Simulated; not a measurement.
# LiCo2Pd6Cl, PBE: a self-consistent calculation at fixed positions

Program: an electronic-structure code (development build), plane waves with its own PAW datasets. The cell is a known structure type with other elements put in, at an estimated volume. It was generated, and needn't be a real material.

## Input

Lengths are in Å, energies in eV and positions fractional. Keys for the starting density, mixing and convergence are left out.

```yaml
crystal:
  lattice:
    - [5.58005664, 0.0, 0.0]
    - [-2.79002882, 4.83247467, 0.0]
    - [0.0, 0.0, 7.83029452]
  atoms:
    - { symbol: Li, position: [0.0, 0.0, 0.0] }
    - { symbol: Co, position: [0.3333, 0.6667, 0.0], spin: 3.0 }
    - { symbol: Co, position: [0.6667, 0.3333, 0.0], spin: 3.0 }
    - { symbol: Pd, position: [0.0, 0.63615, 0.1334], spin: 1.0 }
    - { symbol: Pd, position: [0.36385, 0.36385, 0.1334], spin: 1.0 }
    - { symbol: Pd, position: [0.63615, 0.0, 0.1334], spin: 1.0 }
    - { symbol: Pd, position: [0.36385, 0.0, 0.8666], spin: 1.0 }
    - { symbol: Pd, position: [0.63615, 0.63615, 0.8666], spin: 1.0 }
    - { symbol: Pd, position: [0.0, 0.36385, 0.8666], spin: 1.0 }
    - { symbol: Cl, position: [0.0, 0.0, 0.5] }
kpoints:
  mp_grid: { grid: [4, 4, 3], shift: [0.0, 0.0, 0.0] }
magnetization:
  spin_polarized: true
scf:
  occupations: { method: fermi_dirac }
hamiltonian:
  pseudopotentials: { kind: paw }
  xc: pbe
basis:
  ecutwfc: 420
```

## Result

- Free energy: -53356.9894 eV per cell, -5335.6989 eV per atom (its zero depends on the PAW datasets)
- Energy extrapolated to zero smearing: -53356.8033 eV per cell
- Valence electrons: 152
- k-points at the start of the run: 17
- Spin: collinear
- Total spin moment of the cell: about 3.6 μB

Electrons near each atom are the smooth valence density's integral over a sphere (radii in Å: Li 1.40, Co 1.39, Pd 1.40, Cl 1.28). The spheres may overlap, only waves up to 11 Å⁻¹ are summed, and the values aren't ionic charges. The spin moments are the program's own, from other spheres that don't overlap.

| Atom | Electrons | Spin moment, μB |
|---|---|---|
| Li 1 | 4.12 | 0.00 |
| Co 2 | 19.69 | 1.13 |
| Co 3 | 19.69 | 1.13 |
| Pd 4 | 17.83 | 0.17 |
| Pd 5 | 17.83 | 0.17 |
| Pd 6 | 17.83 | 0.17 |
| Pd 7 | 17.83 | 0.17 |
| Pd 8 | 17.83 | 0.17 |
| Pd 9 | 17.83 | 0.17 |
| Cl 10 | 6.03 | 0.03 |

Long-wave Fourier components of the smooth valence density, as its integral over the cell times exp(-iG·r), in electrons:

| h k l | d, Å | Re | Im |
|---|---|---|---|
| 0 0 1 | 7.830 | 95.8 | 0.00 |
| 0 1 0 | 4.832 | -16.4 | 0.00 |
| 1 0 0 | 4.832 | -16.4 | 0.00 |
| 1 -1 0 | 4.832 | -16.5 | 0.00 |
| 0 1 1 | 4.112 | -22.9 | 0.00 |
| 0 1 -1 | 4.112 | -22.9 | 0.00 |
| 1 0 1 | 4.112 | -22.9 | 0.00 |
| 1 0 -1 | 4.112 | -22.9 | 0.00 |
| 1 -1 1 | 4.112 | -22.9 | 0.00 |
| 1 -1 -1 | 4.112 | -22.9 | 0.00 |
| 0 0 2 | 3.915 | 27.3 | 0.00 |
| 0 1 2 | 3.042 | -6.45 | 0.00 |
| 0 1 -2 | 3.042 | -6.45 | 0.00 |
| 1 0 2 | 3.042 | -6.45 | 0.00 |

This state isn't known to be the ground state.
